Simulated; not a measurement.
# Fe2F4, a composed functional: a self-consistent calculation at fixed positions

Program: an electronic-structure code (development build), plane waves with its own PAW datasets. The cell is a known structure type with other elements put in, at an estimated volume. It was generated, and needn't be a real material.

## Input

Lengths are in Å, energies in eV and positions fractional. Keys for the starting density, mixing and convergence are left out.

```yaml
crystal:
  lattice:
    - [4.537272, 0.0, 0.0]
    - [0.0, 4.537272, 0.0]
    - [0.0, 0.0, 3.022822]
  atoms:
    - { symbol: Fe, position: [0.0, 0.0, 0.0], spin: 4.0 }
    - { symbol: Fe, position: [0.5, 0.5, 0.5], spin: -4.0 }
    - { symbol: F, position: [0.303, 0.303, 0.0] }
    - { symbol: F, position: [0.197, 0.803, 0.5] }
    - { symbol: F, position: [0.697, 0.697, 0.0] }
    - { symbol: F, position: [0.803, 0.197, 0.5] }
kpoints:
  mp_grid: { grid: [4, 4, 6], shift: [0, 0, 0] }
magnetization:
  spin_polarized: true
scf:
  occupations: { method: fermi_dirac }
hamiltonian:
  pseudopotentials: { kind: paw }
  xc:
    exchange: pbe
    correlation: pbe
    exx: [{ coeff: 0.297, omega: 0.571 }, { coeff: 0.074 }]
basis:
  ecutwfc: 420
```

## Result

- Free energy: -12193.4490 eV per cell, -2032.2415 eV per atom (its zero depends on the PAW datasets)
- Energy extrapolated to zero smearing: -12193.4490 eV per cell
- Valence electrons: 60
- k-points at the start of the run: 28
- Spin: collinear
- Total spin moment of the cell: about 0.0 μB

Electrons near each atom are the smooth valence density's integral over a sphere (radii in Å: Fe 1.40, F 0.96). The spheres may overlap, only waves up to 11 Å⁻¹ are summed, and the values aren't ionic charges. The spin moments are the program's own, from other spheres that don't overlap.

| Atom | Electrons | Spin moment, μB |
|---|---|---|
| Fe 1 | 16.07 | 3.39 |
| Fe 2 | 16.07 | -3.39 |
| F 3 | 6.86 | -0.02 |
| F 4 | 6.86 | 0.02 |
| F 5 | 6.86 | -0.02 |
| F 6 | 6.86 | 0.02 |

Long-wave Fourier components of the smooth valence density, as its integral over the cell times exp(-iG·r), in electrons:

| h k l | d, Å | Re | Im |
|---|---|---|---|
| 1 1 0 | 3.208 | 25.9 | 0.00 |
| 1 -1 0 | 3.208 | 25.9 | 0.00 |
| 0 1 1 | 2.516 | 14.0 | 0.00 |
| 0 1 -1 | 2.516 | 14.0 | 0.00 |
| 1 0 1 | 2.516 | 14.0 | 0.00 |
| 1 0 -1 | 2.516 | 14.0 | 0.00 |
| 0 2 0 | 2.269 | 4.73 | 0.00 |
| 2 0 0 | 2.269 | 4.73 | 0.00 |
| 1 1 1 | 2.200 | -15.7 | 0.00 |
| 1 1 -1 | 2.200 | -15.7 | 0.00 |
| 1 -1 1 | 2.200 | 15.7 | 0.00 |
| 1 -1 -1 | 2.200 | 15.7 | 0.00 |
| 1 2 0 | 2.029 | 9.80 | 0.00 |
| 1 -2 0 | 2.029 | -9.80 | 0.00 |

This state isn't known to be the ground state.
